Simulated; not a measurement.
# SnCF6, PBE: a self-consistent calculation at fixed positions

Program: an electronic-structure code (development build), plane waves with its own PAW datasets. The system is an isolated atom, molecule or cluster in a periodic box.

## Input

Lengths are in Å, energies in eV and positions fractional. Keys for the starting density, mixing and convergence are left out.

```yaml
crystal:
  lattice:
    - [11.878597, 0.0, 0.0]
    - [0.0, 11.643217, 0.0]
    - [0.0, 0.0, 11.238486]
  atoms:
    - { symbol: Sn, position: [0.560624908, 0.468126194, 0.455961646] }
    - { symbol: C, position: [0.417423927, 0.545236495, 0.539778842] }
    - { symbol: F, position: [0.638790314, 0.570806521, 0.351717523] }
    - { symbol: F, position: [0.667235739, 0.403908677, 0.581493962] }
    - { symbol: F, position: [0.509999283, 0.339491449, 0.365848761] }
    - { symbol: F, position: [0.332764261, 0.515647471, 0.481859097] }
    - { symbol: F, position: [0.409400179, 0.505416827, 0.648282477] }
    - { symbol: F, position: [0.430305361, 0.660508551, 0.543387514] }
kpoints:
  mp_grid: { grid: [1, 1, 1], shift: [0.0, 0.0, 0.0] }
magnetization:
  spin_polarized: false
scf:
  occupations: { method: fermi_dirac }
  lower_state_search: "off"
hamiltonian:
  pseudopotentials: { kind: paw }
  xc: pbe
basis:
  ecutwfc: 420
```

## Result

- Free energy: -11122.5444 eV per cell, -1390.3181 eV per atom (its zero depends on the PAW datasets)
- Energy extrapolated to zero smearing: -11122.5444 eV per cell
- Valence electrons: 60
- k-points at the start of the run: 1
- Spin: not polarised

Electrons near each atom are the smooth valence density's integral over a sphere (radii in Å: Sn 1.40, C 1.06, F 0.96). The spheres may overlap, only waves up to 11 Å⁻¹ are summed, and the values aren't ionic charges.

| Atom | Electrons |
|---|---|
| Sn 1 | 12.68 |
| C 2 | 6.10 |
| F 3 | 6.68 |
| F 4 | 6.63 |
| F 5 | 6.69 |
| F 6 | 6.97 |
| F 7 | 6.89 |
| F 8 | 6.84 |

Long-wave Fourier components of the smooth valence density, as its integral over the cell times exp(-iG·r), in electrons:

| h k l | d, Å | Re | Im |
|---|---|---|---|
| 1 0 0 | 11.879 | -45.7 | 2.35 |
| 0 1 0 | 11.643 | -49.5 | -1.73 |
| 0 0 1 | 11.239 | -48.5 | -3.42 |
| 1 1 0 | 8.315 | 43.0 | -0.20 |
| 1 -1 0 | 8.315 | 31.0 | -3.40 |
| 1 0 1 | 8.164 | 43.1 | 2.90 |
| 1 0 -1 | 8.164 | 30.5 | -4.20 |
| 0 1 1 | 8.086 | 37.5 | 2.38 |
| 0 1 -1 | 8.086 | 42.7 | -1.11 |
| 1 1 1 | 6.684 | -37.5 | 2.24 |
| 1 1 -1 | 6.684 | -34.3 | -1.85 |
| 1 -1 1 | 6.684 | -33.7 | -4.68 |
| 1 -1 -1 | 6.684 | -14.0 | 6.36 |
| 2 0 0 | 5.939 | 15.7 | -1.72 |

This state isn't known to be the ground state.
